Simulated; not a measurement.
# Ca4I2P2Ge2Te2Zr2, r2SCAN: a self-consistent calculation at fixed positions

Program: an electronic-structure code (development build), plane waves with its own PAW datasets. The cell is a stack of two films. It was generated, and needn't be a real material.

## Input

Lengths are in Å, energies in eV and positions fractional. Keys for the starting density, mixing and convergence are left out.

```yaml
crystal:
  lattice:
    - [8.074561, 0.016259, -0.029136]
    - [0.008104, 4.070154, -0.001229]
    - [-0.040942, -0.003465, 11.533631]
  atoms:
    - { symbol: Ca, position: [0.086966, 0.960473, 0.075632] }
    - { symbol: Ca, position: [0.919091, 0.431166, 0.382693] }
    - { symbol: Ca, position: [0.680086, 0.451901, 0.102167] }
    - { symbol: Ca, position: [0.527904, 0.98544, 0.398935] }
    - { symbol: I, position: [0.310587, 0.476934, 0.251958] }
    - { symbol: I, position: [0.133477, 0.988885, 0.541294] }
    - { symbol: P, position: [0.801243, 0.958339, 0.246161] }
    - { symbol: P, position: [0.649064, 0.422148, 0.537095] }
    - { symbol: Ge, position: [0.677609, 0.598153, 0.72393] }
    - { symbol: Ge, position: [0.659582, 0.093884, 0.885656] }
    - { symbol: Te, position: [0.312749, 0.545939, 0.892611] }
    - { symbol: Te, position: [0.062511, 0.082016, 0.720614] }
    - { symbol: Zr, position: [0.938597, 0.567567, 0.883645] }
    - { symbol: Zr, position: [0.390834, 0.06784, 0.739261] }
kpoints:
  mp_grid: { grid: [3, 5, 2], shift: [0.5, 0.0, 0.5] }
magnetization:
  spin_polarized: false
scf:
  occupations: { method: fermi_dirac }
  lower_state_search: "off"
hamiltonian:
  pseudopotentials: { kind: paw }
  xc: r2scan
basis:
  ecutwfc: 500
```

## Result

- Free energy: -54851.3486 eV per cell, -3917.9535 eV per atom (its zero depends on the PAW datasets)
- Energy extrapolated to zero smearing: -54851.2452 eV per cell
- Valence electrons: 168
- k-points at the start of the run: 15
- Spin: not polarised

Electrons near each atom are the smooth valence density's integral over a sphere (radii in Å: Ca 1.40, I 1.40, P 1.39, Ge 1.40, Te 1.40, Zr 1.40). The spheres may overlap, only waves up to 11 Å⁻¹ are summed, and the values aren't ionic charges.

| Atom | Electrons |
|---|---|
| Ca 1 | 8.42 |
| Ca 2 | 8.51 |
| Ca 3 | 8.46 |
| Ca 4 | 8.50 |
| I 5 | 15.18 |
| I 6 | 15.56 |
| P 7 | 4.61 |
| P 8 | 4.56 |
| Ge 9 | 12.99 |
| Ge 10 | 12.92 |
| Te 11 | 14.30 |
| Te 12 | 14.78 |
| Zr 13 | 10.01 |
| Zr 14 | 10.15 |

Long-wave Fourier components of the smooth valence density, as its integral over the cell times exp(-iG·r), in electrons:

| h k l | d, Å | Re | Im |
|---|---|---|---|
| 0 0 1 | 11.533 | 5.88 | 28.1 |
| 1 0 0 | 8.074 | 2.92 | -7.60 |
| 1 0 -1 | 6.637 | -2.95 | 3.21 |
| 1 0 1 | 6.592 | -8.28 | 8.75 |
| 0 0 2 | 5.767 | -20.4 | 18.0 |
| 1 0 -2 | 4.709 | 16.2 | 13.6 |
| 1 0 2 | 4.677 | 5.18 | -8.68 |
| 0 1 0 | 4.070 | 0.04 | -6.45 |
| 2 0 0 | 4.037 | -9.34 | -18.3 |
| 0 0 3 | 3.845 | -8.62 | -0.44 |
| 0 1 -1 | 3.839 | -16.1 | -12.7 |
| 0 1 1 | 3.837 | -17.4 | 17.4 |
| 2 0 -1 | 3.819 | -29.8 | 3.53 |
| 2 0 1 | 3.802 | 5.20 | 11.4 |

This state isn't known to be the ground state.
